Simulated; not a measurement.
# Pb2Pd2O4, HSE06: a self-consistent calculation at fixed positions

Program: an electronic-structure code (development build), plane waves with its own PAW datasets. The cell matches entry 2002191 of the Crystallography Open Database, at 1.028 times its volume per atom.

## Input

Lengths are in Å, energies in eV and positions fractional. Keys for the starting density, mixing and convergence are left out.

```yaml
crystal:
  lattice:
    - [0.0, 0.0, 4.702344]
    - [4.77298, -2.75632, 2.351172]
    - [4.77298, 2.75632, -2.351172]
  atoms:
    - { symbol: Pb, position: [0.0247, 0.75, 0.25] }
    - { symbol: Pb, position: [0.9753, 0.25, 0.75] }
    - { symbol: Pd, position: [0.5, 0.0, 0.5] }
    - { symbol: Pd, position: [0.5, 0.5, 0.0] }
    - { symbol: O, position: [0.0, 0.354, 0.354] }
    - { symbol: O, position: [0.5, 0.146, 0.146] }
    - { symbol: O, position: [0.0, 0.646, 0.646] }
    - { symbol: O, position: [0.5, 0.854, 0.854] }
kpoints:
  mp_grid: { grid: [3, 2, 2], shift: [0, 0, 0] }
magnetization:
  spin_polarized: false
scf:
  occupations: { method: fermi_dirac }
hamiltonian:
  pseudopotentials: { kind: paw }
  xc: hse06
basis:
  ecutwfc: 420
```

## Result

The hybrid ran on the mesh above. Its free energy and density were then corrected to a 5×4×4 mesh, by adding the change that a PBE run showed between the two meshes.

- Free energy: -40035.6954 eV per cell, -5004.4619 eV per atom (its zero depends on the PAW datasets)
- Valence electrons: 88
- k-points at the start of the run: 6
- Spin: not polarised

Electrons near each atom are the smooth valence density's integral over a sphere (radii in Å: Pb 1.40, Pd 1.40, O 0.95). The spheres may overlap, only waves up to 11 Å⁻¹ are summed, and the values aren't ionic charges.

| Atom | Electrons |
|---|---|
| Pb 1 | 11.94 |
| Pb 2 | 11.94 |
| Pd 3 | 17.41 |
| Pd 4 | 17.41 |
| O 5 | 5.66 |
| O 6 | 5.66 |
| O 7 | 5.66 |
| O 8 | 5.66 |

Long-wave Fourier components of the smooth valence density, as the integral over the cell of the density times exp(-iG·r), in electrons:

| h k l | d, Å | Re | Im |
|---|---|---|---|
| 0 1 1 | 4.773 | -14.4 | 0.00 |
| 1 0 -1 | 4.218 | -9.51 | 0.00 |
| 1 1 0 | 4.218 | -9.51 | 0.00 |
| 1 0 0 | 3.578 | -8.80 | 0.00 |
| 1 1 -1 | 3.578 | 8.80 | 0.00 |
| 1 0 -2 | 2.863 | -36.3 | 0.00 |
| 1 1 1 | 2.863 | 36.3 | 0.00 |
| 1 2 0 | 2.863 | -36.3 | 0.00 |
| 1 -1 -1 | 2.863 | 36.3 | 0.00 |
| 0 1 -1 | 2.756 | -18.5 | 0.00 |
| 1 2 1 | 2.635 | 16.9 | 0.00 |
| 1 -1 -2 | 2.635 | 16.9 | 0.00 |
| 0 0 2 | 2.387 | 3.51 | 0.00 |
| 0 2 0 | 2.387 | 3.51 | 0.00 |

This state isn't known to be the ground state.
